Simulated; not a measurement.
# NiZr, PBE: a self-consistent calculation at fixed positions

Program: an electronic-structure code (development build), plane waves with its own PAW datasets. The cell is a known structure type with other elements put in, at an estimated volume. It was generated, and needn't be a real material.

## Input

Lengths are in Å, energies in eV and positions fractional. Keys for the starting density, mixing and convergence are left out.

```yaml
crystal:
  lattice:
    - [3.143816, 0.0, 0.0]
    - [0.0, 3.143816, 0.0]
    - [0.0, 0.0, 3.143816]
  atoms:
    - { symbol: Ni, position: [0.0, 0.0, 0.0] }
    - { symbol: Zr, position: [0.5, 0.5, 0.5] }
kpoints:
  mp_grid: { grid: [6, 6, 6], shift: [0.5, 0.5, 0.5] }
magnetization:
  spin_polarized: false
scf:
  occupations: { method: fermi_dirac }
  lower_state_search: "off"
hamiltonian:
  pseudopotentials: { kind: paw }
  xc: pbe
basis:
  ecutwfc: 420
```

## Result

- Free energy: -10024.3032 eV per cell, -5012.1516 eV per atom (its zero depends on the PAW datasets)
- Energy extrapolated to zero smearing: -10024.2730 eV per cell
- Valence electrons: 30
- k-points at the start of the run: 10
- Spin: not polarised

Electrons near each atom are the smooth valence density's integral over a sphere (radii in Å: Ni 1.38, Zr 1.40). The spheres may overlap, only waves up to 11 Å⁻¹ are summed, and the values aren't ionic charges.

| Atom | Electrons |
|---|---|
| Ni 1 | 17.94 |
| Zr 2 | 10.21 |

Long-wave Fourier components of the smooth valence density, as the integral over the cell of the density times exp(-iG·r), in electrons:

| h k l | d, Å | Re | Im |
|---|---|---|---|
| 0 0 1 | 3.144 | 7.70 | 0.00 |
| 0 1 0 | 3.144 | 7.70 | 0.00 |
| 1 0 0 | 3.144 | 7.70 | 0.00 |
| 0 1 1 | 2.223 | 15.2 | 0.00 |
| 0 1 -1 | 2.223 | 15.2 | 0.00 |
| 1 0 1 | 2.223 | 15.2 | 0.00 |
| 1 0 -1 | 2.223 | 15.2 | 0.00 |
| 1 1 0 | 2.223 | 15.2 | 0.00 |
| 1 -1 0 | 2.223 | 15.2 | 0.00 |
| 1 1 1 | 1.815 | 6.94 | 0.00 |
| 1 1 -1 | 1.815 | 6.94 | 0.00 |
| 1 -1 1 | 1.815 | 6.94 | 0.00 |
| 1 -1 -1 | 1.815 | 6.94 | 0.00 |
| 0 0 2 | 1.572 | 9.93 | 0.00 |

This state isn't known to be the ground state. Spin polarisation was switched off, and a magnetic state may lie much lower.
